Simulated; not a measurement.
# K2IrBr6, a composed functional: a self-consistent calculation at fixed positions

Program: an electronic-structure code (development build), plane waves with its own PAW datasets. The cell is a known structure type with other elements put in, then strained and with its atoms displaced. It was generated, and needn't be a real material.

## Input

Lengths are in Å, energies in eV and positions fractional. Keys for the starting density, mixing and convergence are left out.

```yaml
crystal:
  lattice:
    - [-0.014699, 4.960294, 5.043038]
    - [4.975462, -0.024261, 5.0526]
    - [5.002038, 4.996432, -0.050837]
  atoms:
    - { symbol: K, position: [0.262497, 0.25628, 0.246546] }
    - { symbol: K, position: [0.763111, 0.746767, 0.759821] }
    - { symbol: Ir, position: [0.016049, 0.997222, 0.979399] }
    - { symbol: Br, position: [0.773528, 0.256158, 0.219022] }
    - { symbol: Br, position: [0.27073, 0.760965, 0.232116] }
    - { symbol: Br, position: [0.252775, 0.747322, 0.773181] }
    - { symbol: Br, position: [0.762924, 0.244806, 0.758553] }
    - { symbol: Br, position: [0.25873, 0.261744, 0.764181] }
    - { symbol: Br, position: [0.757198, 0.766015, 0.252074] }
kpoints:
  mp_grid: { grid: [3, 3, 3], shift: [0.5, 0.5, 0.0] }
magnetization:
  spin_polarized: false
scf:
  occupations: { method: fermi_dirac, width: 0.0709 }
  lower_state_search: "off"
hamiltonian:
  pseudopotentials: { kind: paw }
  xc: { exchange: { rpw86: 0.74, rpbe: 0.26 }, correlation: pbesol }
basis:
  ecutwfc: 420
```

## Result

- Free energy: -32031.6816 eV per cell, -3559.0757 eV per atom (its zero depends on the PAW datasets)
- Energy extrapolated to zero smearing: -32031.6204 eV per cell
- Valence electrons: 77
- k-points at the start of the run: 14
- Spin: not polarised

Electrons near each atom are the smooth valence density's integral over a sphere (radii in Å: K 1.40, Ir 1.40, Br 1.40). The spheres may overlap, only waves up to 11 Å⁻¹ are summed, and the values aren't ionic charges.

| Atom | Electrons |
|---|---|
| K 1 | 7.80 |
| K 2 | 7.80 |
| Ir 3 | 16.08 |
| Br 4 | 6.13 |
| Br 5 | 6.10 |
| Br 6 | 6.26 |
| Br 7 | 6.19 |
| Br 8 | 6.07 |
| Br 9 | 6.11 |

Long-wave Fourier components of the smooth valence density, as its integral over the cell times exp(-iG·r), in electrons:

| h k l | d, Å | Re | Im |
|---|---|---|---|
| 0 0 1 | 5.840 | 18.2 | 1.82 |
| 0 1 0 | 5.799 | 14.4 | 0.20 |
| 1 0 0 | 5.784 | 14.8 | -1.47 |
| 1 1 1 | 5.762 | 14.8 | 0.57 |
| 1 1 0 | 5.073 | 9.91 | -0.70 |
| 0 1 1 | 4.996 | 9.82 | 1.00 |
| 1 0 1 | 4.990 | 9.91 | 0.96 |
| 0 1 -1 | 3.579 | 15.1 | -0.79 |
| 1 0 -1 | 3.574 | 15.1 | -3.54 |
| 1 2 1 | 3.545 | 15.4 | 1.19 |
| 2 1 1 | 3.536 | 15.2 | -0.63 |
| 1 1 2 | 3.535 | 15.0 | -0.40 |
| 1 -1 0 | 3.527 | 15.1 | -0.71 |
| 1 1 -1 | 3.068 | 11.3 | -2.41 |

This state isn't known to be the ground state.
